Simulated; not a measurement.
# S2KCr, HSE06: a self-consistent calculation at fixed positions

Program: an electronic-structure code (development build), plane waves with its own PAW datasets. The cell matches entry 1538538 of the Crystallography Open Database, at 1.024 times its volume per atom.

## Input

Lengths are in Å, energies in eV and positions fractional. Keys for the starting density, mixing and convergence are left out.

```yaml
crystal:
  lattice:
    - [1.82354297, 1.05282642, 7.11003337]
    - [-1.82354297, 1.05282642, 7.11003337]
    - [0.0, -2.10564275, 7.11003337]
  atoms:
    - { symbol: S, position: [0.276, 0.276, 0.276] }
    - { symbol: S, position: [0.724, 0.724, 0.724] }
    - { symbol: K, position: [0.5, 0.5, 0.5] }
    - { symbol: Cr, position: [0.0, 0.0, 0.0], spin: 3.0 }
kpoints:
  mp_grid: { grid: [2, 2, 2], shift: [0, 0, 0] }
magnetization:
  spin_polarized: true
scf:
  occupations: { method: fermi_dirac }
hamiltonian:
  pseudopotentials: { kind: paw }
  xc: hse06
basis:
  ecutwfc: 420
```

## Result

The hybrid ran on the mesh above. Its free energy and density were then corrected to a 6×6×6 mesh, by adding the change that a PBE run showed between the two meshes.

- Free energy: -6725.1573 eV per cell, -1681.2893 eV per atom (its zero depends on the PAW datasets)
- Valence electrons: 35
- k-points at the start of the run: 4
- Spin: collinear
- Total spin moment of the cell: about 3.0 μB

Electrons near each atom are the smooth valence density's integral over a sphere (radii in Å: S 1.32, K 1.40, Cr 1.40). The spheres may overlap, only waves up to 11 Å⁻¹ are summed, and the values aren't ionic charges. The spin moments are the program's own, from other spheres that don't overlap.

| Atom | Electrons | Spin moment, μB |
|---|---|---|
| S 1 | 5.45 | -0.13 |
| S 2 | 5.45 | -0.13 |
| K 3 | 7.88 | 0.00 |
| Cr 4 | 13.28 | 2.94 |

Long-wave Fourier components of the smooth valence density, as its integral over the cell times exp(-iG·r), in electrons:

| h k l | d, Å | Re | Im |
|---|---|---|---|
| 1 1 1 | 7.110 | 9.95 | 0.00 |
| 2 2 2 | 3.555 | 12.1 | 0.00 |
| 0 1 0 | 3.124 | 3.38 | 0.00 |
| 1 0 0 | 3.124 | 3.38 | 0.00 |
| 0 0 1 | 3.124 | 3.38 | 0.00 |
| 1 0 1 | 3.029 | 9.29 | 0.00 |
| 0 1 1 | 3.029 | 9.29 | 0.00 |
| 1 1 0 | 3.029 | 9.29 | 0.00 |
| 1 2 1 | 2.717 | 16.8 | 0.00 |
| 2 1 1 | 2.717 | 16.8 | 0.00 |
| 1 1 2 | 2.717 | 16.8 | 0.00 |
| 2 2 1 | 2.538 | 1.32 | 0.00 |
| 1 2 2 | 2.538 | 1.32 | 0.00 |
| 2 1 2 | 2.538 | 1.32 | 0.00 |

This state isn't known to be the ground state. A hybrid can settle in a wrong state on a partly filled d or f shell, so these values are doubtful.
